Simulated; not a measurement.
# Re2Li4O6, r2SCAN: a self-consistent calculation at fixed positions

Program: an electronic-structure code (development build), plane waves with its own PAW datasets. The cell is strained, with displaced atoms. It was generated, and needn't be a real material.

## Input

Lengths are in Å, energies in eV and positions fractional. Keys for the starting density, mixing and convergence are left out.

```yaml
crystal:
  lattice:
    - [4.999551, -0.00735, -0.021481]
    - [-2.506141, 4.371037, 0.023565]
    - [-2.523198, 1.474143, 4.996671]
  atoms:
    - { symbol: Re, position: [0.981068, 0.9923, 0.010688] }
    - { symbol: Re, position: [0.486694, 0.498796, 0.485412] }
    - { symbol: Li, position: [0.309021, 0.684967, 0.941905] }
    - { symbol: Li, position: [0.805365, 0.173332, 0.448515] }
    - { symbol: Li, position: [0.148504, 0.830232, 0.499294] }
    - { symbol: Li, position: [0.681585, 0.343288, 0.016483] }
    - { symbol: O, position: [0.903013, 0.753903, 0.753495] }
    - { symbol: O, position: [0.25059, 0.394296, 0.754973] }
    - { symbol: O, position: [0.609968, 0.09657, 0.774754] }
    - { symbol: O, position: [0.756843, 0.590977, 0.268403] }
    - { symbol: O, position: [0.112734, 0.23074, 0.270318] }
    - { symbol: O, position: [0.376763, 0.887508, 0.260936] }
kpoints:
  mp_grid: { grid: [4, 4, 4], shift: [0.5, 0.5, 0.0] }
magnetization:
  spin_polarized: false
scf:
  occupations: { method: fermi_dirac }
  lower_state_search: "off"
hamiltonian:
  pseudopotentials: { kind: paw }
  xc: r2scan
basis:
  ecutwfc: 500
```

## Result

- Free energy: -25998.3845 eV per cell, -2166.5320 eV per atom (its zero depends on the PAW datasets)
- Energy extrapolated to zero smearing: -25998.2832 eV per cell
- Valence electrons: 78
- k-points at the start of the run: 32
- Spin: not polarised

Electrons near each atom are the smooth valence density's integral over a sphere (radii in Å: Re 1.40, Li 1.40, O 0.95). The spheres may overlap, only waves up to 11 Å⁻¹ are summed, and the values aren't ionic charges.

| Atom | Electrons |
|---|---|
| Re 1 | 14.08 |
| Re 2 | 13.98 |
| Li 3 | 3.59 |
| Li 4 | 3.52 |
| Li 5 | 3.97 |
| Li 6 | 3.49 |
| O 7 | 5.74 |
| O 8 | 5.73 |
| O 9 | 5.78 |
| O 10 | 5.81 |
| O 11 | 5.82 |
| O 12 | 5.79 |

Long-wave Fourier components of the smooth valence density, as the integral over the cell of the density times exp(-iG·r), in electrons:

| h k l | d, Å | Re | Im |
|---|---|---|---|
| 0 0 1 | 4.981 | -0.59 | -1.87 |
| 0 1 0 | 4.185 | 0.46 | 0.70 |
| 1 -1 -1 | 4.183 | 0.45 | 1.85 |
| 1 0 0 | 4.157 | 1.03 | -0.15 |
| 0 1 1 | 3.780 | 17.0 | -0.06 |
| 1 0 -1 | 3.756 | 16.5 | 2.64 |
| 1 -1 0 | 3.739 | 17.0 | -0.23 |
| 1 -1 -2 | 2.847 | 11.4 | 2.23 |
| 0 1 -1 | 2.831 | 12.0 | 0.37 |
| 1 0 1 | 2.823 | 10.3 | 1.60 |
| 1 -2 -1 | 2.519 | 7.62 | 0.95 |
| 1 1 0 | 2.513 | 9.42 | 1.73 |
| 2 -1 -1 | 2.500 | 7.92 | 2.11 |
| 0 0 2 | 2.491 | -4.06 | 6.29 |

This state isn't known to be the ground state.
